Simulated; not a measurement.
# O6Si2Mg2F, r2SCAN: a self-consistent calculation at fixed positions

Program: an electronic-structure code (development build), plane waves with its own PAW datasets. The cell is a crystal's, with a point defect. It was generated, and needn't be a real material.

## Input

Lengths are in Å, energies in eV and positions fractional. Keys for the starting density, mixing and convergence are left out.

```yaml
crystal:
  lattice:
    - [2.611442, 0.001942, 0.036494]
    - [1.302545, -4.28964, 0.043807]
    - [-0.090538, 0.038774, -6.528186]
  atoms:
    - { symbol: O, position: [0.083776, 0.854578, 0.748061] }
    - { symbol: O, position: [0.918068, 0.143442, 0.24702] }
    - { symbol: Si, position: [0.993419, 0.997579, 0.000873] }
    - { symbol: Si, position: [0.994485, 0.00094, 0.4997] }
    - { symbol: O, position: [0.351946, 0.277751, 0.557684] }
    - { symbol: O, position: [0.63798, 0.732024, 0.058102] }
    - { symbol: O, position: [0.638337, 0.728971, 0.441883] }
    - { symbol: O, position: [0.367695, 0.280174, 0.937327] }
    - { symbol: Mg, position: [0.249391, 0.491463, 0.246041] }
    - { symbol: Mg, position: [0.746966, 0.506029, 0.753991] }
    - { symbol: F, position: [0.514025, 0.977231, 0.825652] }
kpoints:
  mp_grid: { grid: [7, 4, 3], shift: [0.5, 0.5, 0.0] }
magnetization:
  spin_polarized: false
scf:
  occupations: { method: fermi_dirac }
  lower_state_search: "off"
hamiltonian:
  pseudopotentials: { kind: paw }
  xc: r2scan
basis:
  ecutwfc: 500
```

## Result

- Free energy: -9341.5131 eV per cell, -849.2285 eV per atom (its zero depends on the PAW datasets)
- Energy extrapolated to zero smearing: -9341.4944 eV per cell
- Valence electrons: 71
- k-points at the start of the run: 42
- Spin: not polarised

Electrons near each atom are the smooth valence density's integral over a sphere (radii in Å: O 0.95, Si 1.40, Mg 1.40, F 0.96). The spheres may overlap, only waves up to 11 Å⁻¹ are summed, and the values aren't ionic charges.

| Atom | Electrons |
|---|---|
| O 1 | 6.39 |
| O 2 | 6.07 |
| Si 3 | 8.12 |
| Si 4 | 6.65 |
| O 5 | 6.01 |
| O 6 | 6.07 |
| O 7 | 6.01 |
| O 8 | 6.17 |
| Mg 9 | 10.22 |
| Mg 10 | 10.46 |
| F 11 | 7.67 |

Long-wave Fourier components of the smooth valence density, as its integral over the cell times exp(-iG·r), in electrons:

| h k l | d, Å | Re | Im |
|---|---|---|---|
| 0 0 1 | 6.526 | 3.47 | 5.92 |
| 0 1 0 | 4.290 | -3.12 | 0.92 |
| 0 1 -1 | 3.605 | 4.46 | -4.38 |
| 0 1 1 | 3.566 | 0.07 | 5.10 |
| 0 0 2 | 3.263 | -11.1 | 4.41 |
| 0 1 -2 | 2.612 | 5.15 | -3.81 |
| 0 1 2 | 2.582 | 4.20 | 3.60 |
| 1 0 0 | 2.499 | -7.38 | 0.39 |
| 1 1 0 | 2.496 | -7.64 | 0.06 |
| 1 1 -1 | 2.355 | -7.67 | 3.93 |
| 1 0 -1 | 2.352 | 2.69 | 4.81 |
| 1 0 1 | 2.316 | -7.39 | -3.69 |
| 1 1 1 | 2.309 | 4.04 | -3.62 |
| 0 0 3 | 2.175 | -5.53 | -0.43 |

This state isn't known to be the ground state.
